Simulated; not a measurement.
# CdTiO3, HSE06: a self-consistent calculation at fixed positions

Program: an electronic-structure code (development build), plane waves with its own PAW datasets. The cell matches entry 1010902 of the Crystallography Open Database, at 0.982 times its volume per atom.

## Input

Lengths are in Å, energies in eV and positions fractional. Keys for the starting density, mixing and convergence are left out.

```yaml
crystal:
  lattice:
    - [3.72701662, 0.0, 0.0]
    - [0.0, 3.72701662, 0.0]
    - [0.0, 0.0, 3.72701662]
  atoms:
    - { symbol: Cd, position: [0.0, 0.0, 0.0] }
    - { symbol: Ti, position: [0.5, 0.5, 0.5], spin: 1.0 }
    - { symbol: O, position: [0.0, 0.0, 0.5] }
    - { symbol: O, position: [0.5, 0.0, 0.0] }
    - { symbol: O, position: [0.0, 0.5, 0.0] }
kpoints:
  mp_grid: { grid: [3, 3, 3], shift: [0, 0, 0] }
magnetization:
  spin_polarized: true
scf:
  occupations: { method: fermi_dirac }
hamiltonian:
  pseudopotentials: { kind: paw }
  xc: hse06
basis:
  ecutwfc: 420
```

## Result

The hybrid ran on the mesh above. Its free energy and density were then corrected to a 5×5×5 mesh, by adding the change that a PBE run showed between the two meshes.

- Free energy: -12450.7256 eV per cell, -2490.1451 eV per atom (its zero depends on the PAW datasets)
- Valence electrons: 50
- k-points at the start of the run: 4
- Spin: collinear
- Total spin moment of the cell: about 1.8 μB

Electrons near each atom are the smooth valence density's integral over a sphere (radii in Å: Cd 1.40, Ti 1.40, O 0.95). The spheres may overlap, only waves up to 11 Å⁻¹ are summed, and the values aren't ionic charges. The spin moments are the program's own, from other spheres that don't overlap.

| Atom | Electrons | Spin moment, μB |
|---|---|---|
| Cd 1 | 20.96 | 0.02 |
| Ti 2 | 10.35 | 1.68 |
| O 3 | 5.85 | 0.03 |
| O 4 | 5.85 | 0.03 |
| O 5 | 5.85 | 0.03 |

Long-wave Fourier components of the smooth valence density, as the integral over the cell of the density times exp(-iG·r), in electrons:

| h k l | d, Å | Re | Im |
|---|---|---|---|
| 0 0 1 | 3.727 | 11.7 | 0.00 |
| 0 1 0 | 3.727 | 11.7 | 0.00 |
| 1 0 0 | 3.727 | 11.7 | 0.00 |
| 0 1 1 | 2.635 | 14.5 | 0.00 |
| 0 1 -1 | 2.635 | 14.5 | 0.00 |
| 1 0 1 | 2.635 | 14.5 | 0.00 |
| 1 0 -1 | 2.635 | 14.5 | 0.00 |
| 1 1 0 | 2.635 | 14.5 | 0.00 |
| 1 -1 0 | 2.635 | 14.5 | 0.00 |
| 1 1 1 | 2.152 | -5.30 | 0.00 |
| 1 1 -1 | 2.152 | -5.30 | 0.00 |
| 1 -1 1 | 2.152 | -5.30 | 0.00 |
| 1 -1 -1 | 2.152 | -5.30 | 0.00 |
| 0 0 2 | 1.863 | 21.3 | 0.00 |

This state isn't known to be the ground state. The atoms' spin moments are those before the correction to the finer mesh. A hybrid can settle in a wrong state on a partly filled d or f shell, so these values are doubtful.
